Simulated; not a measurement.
# Rb2Al2H8, a composed functional: a self-consistent calculation at fixed positions

Program: an electronic-structure code (development build), plane waves with its own PAW datasets. The cell is a known structure type with other elements put in, at an estimated volume. It was generated, and needn't be a real material.

## Input

Lengths are in Å, energies in eV and positions fractional. Keys for the starting density, mixing and convergence are left out.

```yaml
crystal:
  lattice:
    - [0.0, 5.115302, 0.0]
    - [5.115302, 0.0, 0.0]
    - [2.557651, 2.557651, -3.993619]
  atoms:
    - { symbol: Rb, position: [0.2329, 0.2329, 0.5342] }
    - { symbol: Rb, position: [0.7671, 0.7671, 0.4658] }
    - { symbol: Al, position: [0.5, 0.0, 0.0] }
    - { symbol: Al, position: [0.0, 0.5, 0.0] }
    - { symbol: H, position: [0.4551, 0.2043, 0.8406] }
    - { symbol: H, position: [0.7957, 0.2957, 0.1594] }
    - { symbol: H, position: [0.7043, 0.9551, 0.8406] }
    - { symbol: H, position: [0.0449, 0.5449, 0.1594] }
    - { symbol: H, position: [0.5449, 0.0449, 0.1594] }
    - { symbol: H, position: [0.2043, 0.4551, 0.8406] }
    - { symbol: H, position: [0.2957, 0.7957, 0.1594] }
    - { symbol: H, position: [0.9551, 0.7043, 0.8406] }
kpoints:
  mp_grid: { grid: [4, 4, 5], shift: [0.0, 0.0, 0.5] }
magnetization:
  spin_polarized: false
scf:
  occupations: { method: gaussian, width: 0.1916 }
  lower_state_search: "off"
hamiltonian:
  pseudopotentials: { kind: paw }
  xc:
    exchange: { pbe: { weight: 1.0, kappa: 1.266, mu: 0.145 } }
    correlation: lyp
basis:
  ecutwfc: 420
```

## Result

- Free energy: -7600.9237 eV per cell, -633.4103 eV per atom (its zero depends on the PAW datasets)
- Energy extrapolated to zero smearing: -7600.9237 eV per cell
- Valence electrons: 32
- k-points at the start of the run: 27
- Spin: not polarised

Electrons near each atom are the smooth valence density's integral over a sphere (radii in Å: Rb 1.40, Al 1.40, H 0.66). The spheres may overlap, only waves up to 11 Å⁻¹ are summed, and the values aren't ionic charges.

| Atom | Electrons |
|---|---|
| Rb 1 | 7.61 |
| Rb 2 | 7.61 |
| Al 3 | 5.06 |
| Al 4 | 5.06 |
| H 5 | 0.96 |
| H 6 | 0.96 |
| H 7 | 0.96 |
| H 8 | 0.96 |
| H 9 | 0.96 |
| H 10 | 0.96 |
| H 11 | 0.96 |
| H 12 | 0.96 |

Long-wave Fourier components of the smooth valence density, as its integral over the cell times exp(-iG·r), in electrons:

| h k l | d, Å | Re | Im |
|---|---|---|---|
| 0 1 0 | 4.308 | 1.27 | 0.00 |
| 0 1 1 | 4.308 | 1.27 | 0.00 |
| 1 0 0 | 4.308 | 1.27 | 0.00 |
| 1 0 1 | 4.308 | 1.27 | 0.00 |
| 0 0 1 | 3.994 | -4.58 | 0.00 |
| 1 1 1 | 3.617 | 4.60 | 0.00 |
| 1 -1 0 | 3.617 | 4.60 | 0.00 |
| 1 1 0 | 2.681 | -9.26 | 2.89 |
| 1 1 2 | 2.681 | -9.26 | -2.89 |
| 1 -1 1 | 2.681 | -9.26 | 2.89 |
| 1 -1 -1 | 2.681 | -9.26 | -2.89 |
| 0 2 1 | 2.558 | 7.16 | 0.00 |
| 2 0 1 | 2.558 | 7.16 | 0.00 |
| 0 1 2 | 2.362 | -1.78 | 0.00 |

This state isn't known to be the ground state.
